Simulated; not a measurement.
# Co6Ge2YRu2Si2, LDA: a self-consistent calculation at fixed positions

Program: an electronic-structure code (development build), plane waves with its own PAW datasets. The cell is a stack of two films. It was generated, and needn't be a real material.

## Input

Lengths are in Å, energies in eV and positions fractional. Keys for the starting density, mixing and convergence are left out.

```yaml
crystal:
  lattice:
    - [4.681632, -0.026441, 0.145013]
    - [-2.373019, 5.793994, -0.221758]
    - [0.222146, -0.18773, 7.00005]
  atoms:
    - { symbol: Co, position: [0.761565, 0.242813, 0.353169] }
    - { symbol: Co, position: [0.164736, 0.571626, 0.161827] }
    - { symbol: Co, position: [0.369652, 0.958543, 0.081313] }
    - { symbol: Co, position: [0.070894, 0.821899, 0.407243] }
    - { symbol: Co, position: [0.86944, 0.944751, 0.081042] }
    - { symbol: Co, position: [0.672418, 0.568818, 0.173502] }
    - { symbol: Ge, position: [0.223466, 0.230712, 0.343182] }
    - { symbol: Ge, position: [0.558263, 0.809729, 0.424312] }
    - { symbol: "Y", position: [0.268072, 0.262971, 0.9178] }
    - { symbol: Ru, position: [0.975727, 0.686586, 0.787655] }
    - { symbol: Ru, position: [0.368473, 0.509693, 0.594254] }
    - { symbol: Si, position: [0.774211, 0.324018, 0.630861] }
    - { symbol: Si, position: [0.56264, 0.888335, 0.75369] }
kpoints:
  mp_grid: { grid: [4, 3, 3], shift: [0.5, 0.5, 0.5] }
magnetization:
  spin_polarized: false
scf:
  occupations: { method: gaussian, width: 0.0358 }
  lower_state_search: "off"
hamiltonian:
  pseudopotentials: { kind: paw }
  xc: lda
basis:
  ecutwfc: 420
```

## Result

- Free energy: -55283.2116 eV per cell, -4252.5547 eV per atom (its zero depends on the PAW datasets)
- Energy extrapolated to zero smearing: -55283.2041 eV per cell
- Valence electrons: 181
- k-points at the start of the run: 18
- Spin: not polarised

Electrons near each atom are the smooth valence density's integral over a sphere (radii in Å: Co 1.39, Ge 1.40, Y 1.40, Ru 1.40, Si 1.40). The spheres may overlap, only waves up to 11 Å⁻¹ are summed, and the values aren't ionic charges.

| Atom | Electrons |
|---|---|
| Co 1 | 17.19 |
| Co 2 | 16.88 |
| Co 3 | 16.93 |
| Co 4 | 16.80 |
| Co 5 | 16.96 |
| Co 6 | 16.89 |
| Ge 7 | 13.50 |
| Ge 8 | 13.75 |
| Y 9 | 9.21 |
| Ru 10 | 15.12 |
| Ru 11 | 15.65 |
| Si 12 | 4.04 |
| Si 13 | 3.52 |

Long-wave Fourier components of the smooth valence density, as its integral over the cell times exp(-iG·r), in electrons:

| h k l | d, Å | Re | Im |
|---|---|---|---|
| 0 0 1 | 6.983 | -0.41 | -49.3 |
| 0 1 0 | 5.774 | -3.96 | 24.5 |
| 0 1 -1 | 4.568 | 12.6 | 14.4 |
| 1 -1 0 | 4.346 | 6.12 | -4.18 |
| 0 1 1 | 4.340 | 8.54 | -3.33 |
| 1 0 0 | 4.320 | 7.40 | -10.2 |
| 1 -1 1 | 3.825 | 4.61 | -5.58 |
| 1 0 1 | 3.738 | 11.5 | -1.03 |
| 1 0 -1 | 3.613 | 0.03 | -0.93 |
| 1 -1 -1 | 3.568 | -0.26 | -13.8 |
| 0 0 2 | 3.491 | 0.11 | -3.92 |
| 0 1 -2 | 3.059 | 7.78 | -12.1 |
| 1 -2 0 | 2.985 | -15.6 | -2.56 |
| 1 1 0 | 2.959 | 2.13 | 12.8 |

This state isn't known to be the ground state.
